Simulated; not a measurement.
# Nb2P2S2, a composed functional: a self-consistent calculation at fixed positions

Program: an electronic-structure code (development build), plane waves with its own PAW datasets. The cell is strained, with displaced atoms. It was generated, and needn't be a real material.

## Input

Lengths are in Å, energies in eV and positions fractional. Keys for the starting density, mixing and convergence are left out.

```yaml
crystal:
  lattice:
    - [-0.019989, 0.023286, 4.805972]
    - [3.498907, 0.012978, -0.014545]
    - [1.781871, 6.063448, -2.380984]
  atoms:
    - { symbol: Nb, position: [0.64458, 0.902235, 0.251515] }
    - { symbol: Nb, position: [0.348815, 0.116404, 0.746784] }
    - { symbol: P, position: [0.236212, 0.496547, 0.001308] }
    - { symbol: P, position: [0.765597, 0.489404, 0.00205] }
    - { symbol: S, position: [0.211811, 0.788462, 0.420094] }
    - { symbol: S, position: [0.768748, 0.243807, 0.575667] }
kpoints:
  mp_grid: { grid: [4, 5, 3], shift: [0.0, 0.5, 0.5] }
magnetization:
  spin_polarized: false
scf:
  occupations: { method: fermi_dirac }
  lower_state_search: "off"
hamiltonian:
  pseudopotentials: { kind: paw }
  xc:
    exchange: { pbe: { weight: 1.0, kappa: 0.451, mu: 0.2245 } }
    correlation: pbe
basis:
  ecutwfc: 420
```

## Result

- Free energy: -12396.8636 eV per cell, -2066.1439 eV per atom (its zero depends on the PAW datasets)
- Energy extrapolated to zero smearing: -12396.8070 eV per cell
- Valence electrons: 48
- k-points at the start of the run: 31
- Spin: not polarised

Electrons near each atom are the smooth valence density's integral over a sphere (radii in Å: Nb 1.40, P 1.39, S 1.32). The spheres may overlap, only waves up to 11 Å⁻¹ are summed, and the values aren't ionic charges.

| Atom | Electrons |
|---|---|
| Nb 1 | 11.34 |
| Nb 2 | 11.30 |
| P 3 | 4.78 |
| P 4 | 4.77 |
| S 5 | 5.39 |
| S 6 | 5.39 |

Long-wave Fourier components of the smooth valence density, as its integral over the cell times exp(-iG·r), in electrons:

| h k l | d, Å | Re | Im |
|---|---|---|---|
| 0 0 1 | 6.068 | -1.19 | -0.20 |
| 1 0 0 | 4.483 | -9.23 | -0.14 |
| 1 0 -1 | 4.453 | -11.8 | -0.11 |
| 0 1 1 | 3.369 | 6.99 | -0.85 |
| 0 1 0 | 3.355 | 8.33 | -0.98 |
| 1 0 1 | 3.110 | 8.17 | 0.03 |
| 1 0 -2 | 3.080 | 4.83 | -0.05 |
| 0 0 2 | 3.034 | -6.97 | -0.14 |
| 1 -1 -1 | 2.840 | -8.33 | -0.24 |
| 1 1 0 | 2.817 | -7.65 | 0.29 |
| 0 1 2 | 2.656 | -14.8 | 0.60 |
| 0 1 -1 | 2.637 | -12.0 | 0.59 |
| 1 -1 -2 | 2.572 | -3.27 | -0.43 |
| 1 -1 0 | 2.572 | -3.50 | -0.56 |

This state isn't known to be the ground state.
